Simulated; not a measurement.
# Pt2Se4, r2SCAN0: a self-consistent calculation at fixed positions

Program: an electronic-structure code (development build), plane waves with its own PAW datasets. The cell is strained, with displaced atoms. It was generated, and needn't be a real material.

## Input

Lengths are in Å, energies in eV and positions fractional. Keys for the starting density, mixing and convergence are left out.

```yaml
crystal:
  lattice:
    - [1.821552, 3.333567, -5.028802]
    - [-1.936443, 3.378378, -0.01371]
    - [1.863891, 3.314969, 5.032526]
  atoms:
    - { symbol: Pt, position: [0.018567, 0.965911, 0.010291] }
    - { symbol: Pt, position: [0.476876, 0.953753, 0.49535] }
    - { symbol: Se, position: [0.019561, 0.293561, 0.32064] }
    - { symbol: Se, position: [0.55018, 0.294706, 0.779402] }
    - { symbol: Se, position: [0.453557, 0.655141, 0.192101] }
    - { symbol: Se, position: [0.926245, 0.640565, 0.712074] }
kpoints:
  mp_grid: { grid: [2, 4, 2], shift: [0, 0, 0] }
magnetization:
  spin_polarized: false
scf:
  occupations: { method: fermi_dirac }
hamiltonian:
  pseudopotentials: { kind: paw }
  xc: r2scan0
basis:
  ecutwfc: 500
```

## Result

The hybrid ran on the mesh above. Its free energy and density were then corrected to a 4×5×4 mesh, by adding the change that an r2SCAN run showed between the two meshes.

- Free energy: -46977.6811 eV per cell, -7829.6135 eV per atom (its zero depends on the PAW datasets)
- Valence electrons: 100
- k-points at the start of the run: 12
- Spin: not polarised

Electrons near each atom are the smooth valence density's integral over a sphere (radii in Å: Pt 1.40, Se 1.40). The spheres may overlap, only waves up to 11 Å⁻¹ are summed, and the values aren't ionic charges.

| Atom | Electrons |
|---|---|
| Pt 1 | 17.09 |
| Pt 2 | 17.14 |
| Se 3 | 14.95 |
| Se 4 | 15.06 |
| Se 5 | 15.09 |
| Se 6 | 15.05 |

Long-wave Fourier components of the smooth valence density, as its integral over the cell times exp(-iG·r), in electrons:

| h k l | d, Å | Re | Im |
|---|---|---|---|
| 0 0 1 | 5.475 | -1.78 | 0.17 |
| 1 0 0 | 5.448 | -0.24 | 0.82 |
| 1 0 -1 | 5.030 | 28.9 | 0.53 |
| 1 1 0 | 3.640 | 1.59 | -7.92 |
| 0 1 1 | 3.623 | 1.87 | 0.65 |
| 1 1 1 | 3.350 | 0.83 | 0.11 |
| 0 1 0 | 3.331 | 2.80 | 2.17 |
| 1 0 1 | 3.252 | -2.96 | -1.94 |
| 1 0 -2 | 2.987 | 2.03 | -12.1 |
| 2 0 -1 | 2.974 | -2.06 | -1.51 |
| 2 1 0 | 2.793 | -14.7 | -6.47 |
| 1 1 -1 | 2.789 | 54.1 | 15.3 |
| 0 1 2 | 2.784 | 54.6 | 10.0 |
| 1 -1 -1 | 2.766 | -16.4 | -0.73 |

This state isn't known to be the ground state.
